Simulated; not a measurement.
# O8RbCr4, r2SCAN: a self-consistent calculation at fixed positions

Program: an electronic-structure code (development build), plane waves with its own PAW datasets. The cell is a slab in vacuum. It was generated, and needn't be a real material.

## Input

Lengths are in Å, energies in eV and positions fractional. Keys for the starting density, mixing and convergence are left out.

```yaml
crystal:
  lattice:
    - [7.088313, 0.0, 0.0]
    - [0.339515, 7.12404, 0.0]
    - [0.0, 0.0, 19.16581816]
  atoms:
    - { symbol: O, position: [0.609118, 0.696355, 0.45357721] }
    - { symbol: O, position: [0.275328, 0.229906, 0.55233989] }
    - { symbol: O, position: [0.345786, 0.915556, 0.4434979] }
    - { symbol: O, position: [0.555795, 0.991702, 0.55650211] }
    - { symbol: Rb, position: [0.948314, 0.956271, 0.49789164] }
    - { symbol: O, position: [0.664713, 0.322987, 0.50479052] }
    - { symbol: O, position: [0.262834, 0.574157, 0.49412883] }
    - { symbol: Cr, position: [0.83262, 0.514531, 0.44443996] }
    - { symbol: Cr, position: [0.097388, 0.419469, 0.5518891] }
    - { symbol: O, position: [0.045178, 0.32834, 0.4487719] }
    - { symbol: O, position: [0.878216, 0.57715, 0.55102334] }
    - { symbol: Cr, position: [0.459747, 0.169952, 0.47381526] }
    - { symbol: Cr, position: [0.434826, 0.771909, 0.52687221] }
kpoints:
  mp_grid: { grid: [3, 3, 1], shift: [0.0, 0.5, 0.0] }
magnetization:
  spin_polarized: false
scf:
  occupations: { method: fermi_dirac, width: 0.0362 }
  lower_state_search: "off"
hamiltonian:
  pseudopotentials: { kind: paw }
  xc: r2scan
efield:
  axis: 3
  dipole_correction: true
basis:
  ecutwfc: 500
```

## Result

- Free energy: -21342.9343 eV per cell, -1641.7642 eV per atom (its zero depends on the PAW datasets)
- Energy extrapolated to zero smearing: -21342.8900 eV per cell
- Valence electrons: 113
- k-points at the start of the run: 5
- Spin: not polarised

Electrons near each atom are the smooth valence density's integral over a sphere (radii in Å: O 0.95, Rb 1.40, Cr 1.40). The spheres may overlap, only waves up to 11 Å⁻¹ are summed, and the values aren't ionic charges.

| Atom | Electrons |
|---|---|
| O 1 | 5.54 |
| O 2 | 5.61 |
| O 3 | 5.50 |
| O 4 | 5.52 |
| Rb 5 | 7.46 |
| O 6 | 5.48 |
| O 7 | 5.53 |
| Cr 8 | 13.19 |
| Cr 9 | 13.88 |
| O 10 | 5.52 |
| O 11 | 5.55 |
| Cr 12 | 13.16 |
| Cr 13 | 13.58 |

Long-wave Fourier components of the smooth valence density, as the integral over the cell of the density times exp(-iG·r), in electrons:

| h k l | d, Å | Re | Im |
|---|---|---|---|
| 0 0 1 | 19.166 | -108 | -0.18 |
| 0 0 2 | 9.583 | 93.6 | 0.32 |
| 0 1 0 | 7.124 | -14.5 | -3.55 |
| 1 0 0 | 7.080 | -8.05 | -5.32 |
| 0 1 1 | 6.678 | 14.2 | 3.72 |
| 0 1 -1 | 6.678 | 12.7 | 2.92 |
| 1 0 1 | 6.642 | 12.8 | 6.03 |
| 1 0 -1 | 6.642 | 3.80 | 4.44 |
| 0 0 3 | 6.389 | -72.7 | -0.38 |
| 0 1 2 | 5.717 | -11.8 | -3.30 |
| 0 1 -2 | 5.717 | -9.56 | -2.04 |
| 1 0 2 | 5.695 | -17.2 | -6.50 |
| 1 0 -2 | 5.695 | -0.63 | -3.44 |
| 1 1 0 | 5.146 | -31.8 | -16.7 |

This state isn't known to be the ground state. Spin polarisation was switched off, and a magnetic state may lie much lower.
